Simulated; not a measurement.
# Co2P2, LDA +U: a self-consistent calculation at fixed positions

Program: an electronic-structure code (development build), plane waves with its own PAW datasets. The cell is a known structure type with other elements put in, at an estimated volume. It was generated, and needn't be a real material.

## Input

Lengths are in Å, energies in eV and positions fractional. Keys for the starting density, mixing and convergence are left out.

```yaml
crystal:
  lattice:
    - [2.69839457, 2.69839457, 0.0]
    - [-2.69839457, 2.69839457, 0.0]
    - [0.0, 0.0, 5.39678914]
  atoms:
    - { symbol: Co, position: [0.0, 0.0, 0.0], spin: 3.0 }
    - { symbol: Co, position: [0.5, 0.5, 0.5], spin: -3.0 }
    - { symbol: P, position: [0.5, 0.0, 0.25] }
    - { symbol: P, position: [0.0, 0.5, 0.75] }
kpoints:
  mp_grid: { grid: [5, 5, 4], shift: [0.5, 0.5, 0.0] }
magnetization:
  spin_polarized: true
scf:
  occupations: { method: fermi_dirac }
hamiltonian:
  pseudopotentials: { kind: paw }
  xc: lda
  hubbard:
    sites: [{ species: Co, l: d, u_eff: 1.94 }]
    projectors: all-electron-ortho-atomic
basis:
  ecutwfc: 420
```

## Result

- Free energy: -11573.3253 eV per cell, -2893.3313 eV per atom (its zero depends on the PAW datasets)
- Energy extrapolated to zero smearing: -11573.2681 eV per cell
- Valence electrons: 44
- k-points at the start of the run: 18
- Spin: collinear
- Total spin moment of the cell: about 0.0 μB

Electrons near each atom are the smooth valence density's integral over a sphere (radii in Å: Co 1.39, P 1.39). The spheres may overlap, only waves up to 11 Å⁻¹ are summed, and the values aren't ionic charges. The spin moments are the program's own, from other spheres that don't overlap.

| Atom | Electrons | Spin moment, μB |
|---|---|---|
| Co 1 | 16.64 | 1.16 |
| Co 2 | 16.64 | -1.16 |
| P 3 | 4.43 | 0.00 |
| P 4 | 4.43 | 0.00 |

Long-wave Fourier components of the smooth valence density, as its integral over the cell times exp(-iG·r), in electrons:

| h k l | d, Å | Re | Im |
|---|---|---|---|
| 0 1 1 | 3.116 | 25.6 | -3.71 |
| 0 1 -1 | 3.116 | 25.6 | 3.71 |
| 1 0 1 | 3.116 | 25.6 | 3.71 |
| 1 0 -1 | 3.116 | 25.6 | -3.71 |
| 0 0 2 | 2.698 | 21.1 | 0.00 |
| 1 1 0 | 2.698 | 21.1 | 0.00 |
| 1 -1 0 | 2.698 | 21.1 | 0.00 |
| 0 2 0 | 1.908 | 18.8 | 0.00 |
| 1 1 2 | 1.908 | 18.8 | 0.00 |
| 1 1 -2 | 1.908 | 18.8 | 0.00 |
| 1 -1 2 | 1.908 | 18.8 | 0.00 |
| 1 -1 -2 | 1.908 | 18.8 | 0.00 |
| 2 0 0 | 1.908 | 18.8 | 0.00 |
| 1 2 1 | 1.627 | 15.6 | -0.26 |

This state isn't known to be the ground state.
